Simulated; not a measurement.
# Ag5K2Se4, r2SCAN: a self-consistent calculation at fixed positions

Program: an electronic-structure code (development build), plane waves with its own PAW datasets. The cell is a crystal's, with a point defect. It was generated, and needn't be a real material.

## Input

Lengths are in Å, energies in eV and positions fractional. Keys for the starting density, mixing and convergence are left out.

```yaml
crystal:
  lattice:
    - [0.06037, 4.432632, 0.06121]
    - [8.120273, -2.101952, -0.016637]
    - [3.694151, -0.058314, -7.82735]
  atoms:
    - { symbol: Ag, position: [0.704407, 0.378664, 0.560186] }
    - { symbol: K, position: [0.150937, 0.271269, 0.95577] }
    - { symbol: K, position: [0.862086, 0.726663, 0.042838] }
    - { symbol: Ag, position: [0.579437, 0.191322, 0.354677] }
    - { symbol: Ag, position: [0.418275, 0.807299, 0.65456] }
    - { symbol: Se, position: [0.523196, 0.038467, 0.785642] }
    - { symbol: Se, position: [0.483455, 0.96525, 0.215061] }
    - { symbol: Se, position: [0.222612, 0.409231, 0.287798] }
    - { symbol: Se, position: [0.803573, 0.597273, 0.702948] }
    - { symbol: Ag, position: [0.049749, 0.11484, 0.592335] }
    - { symbol: Ag, position: [0.939889, 0.89889, 0.397627] }
kpoints:
  mp_grid: { grid: [4, 3, 3], shift: [0.5, 0.0, 0.5] }
magnetization:
  spin_polarized: false
scf:
  occupations: { method: cold, width: 0.1188 }
  lower_state_search: "off"
hamiltonian:
  pseudopotentials: { kind: paw }
  xc: r2scan
total_charge: -1
basis:
  ecutwfc: 500
```

## Result

- Free energy: -63014.3928 eV per cell, -5728.5812 eV per atom (its zero depends on the PAW datasets)
- Energy extrapolated to zero smearing: -63014.3928 eV per cell
- Valence electrons: 178
- k-points at the start of the run: 18
- Spin: not polarised

Electrons near each atom are the smooth valence density's integral over a sphere (radii in Å: Ag 1.40, K 1.40, Se 1.40). The spheres may overlap, only waves up to 11 Å⁻¹ are summed, and the values aren't ionic charges.

| Atom | Electrons |
|---|---|
| Ag 1 | 18.07 |
| K 2 | 7.82 |
| K 3 | 7.82 |
| Ag 4 | 18.13 |
| Ag 5 | 18.07 |
| Se 6 | 15.12 |
| Se 7 | 15.09 |
| Se 8 | 15.04 |
| Se 9 | 15.10 |
| Ag 10 | 18.12 |
| Ag 11 | 18.08 |

Long-wave Fourier components of the smooth valence density, as its integral over the cell times exp(-iG·r), in electrons:

| h k l | d, Å | Re | Im |
|---|---|---|---|
| 0 0 1 | 7.831 | -52.4 | 5.99 |
| 0 1 0 | 7.373 | 29.3 | -13.1 |
| 0 1 1 | 7.079 | -21.6 | 7.18 |
| 0 1 -1 | 4.497 | 7.21 | 16.1 |
| 0 1 2 | 4.298 | 9.31 | -0.25 |
| 1 0 0 | 4.287 | -13.9 | 15.1 |
| 1 -1 0 | 4.200 | -10.1 | -12.0 |
| 0 2 1 | 4.069 | 26.5 | -15.1 |
| 1 -1 -1 | 3.953 | -9.98 | 16.7 |
| 1 0 1 | 3.924 | -15.7 | -15.1 |
| 0 0 2 | 3.916 | -22.5 | -10.0 |
| 0 2 0 | 3.687 | 5.40 | 12.5 |
| 1 0 -1 | 3.616 | 7.95 | -13.6 |
| 0 2 2 | 3.539 | -34.5 | 8.94 |

This state isn't known to be the ground state.
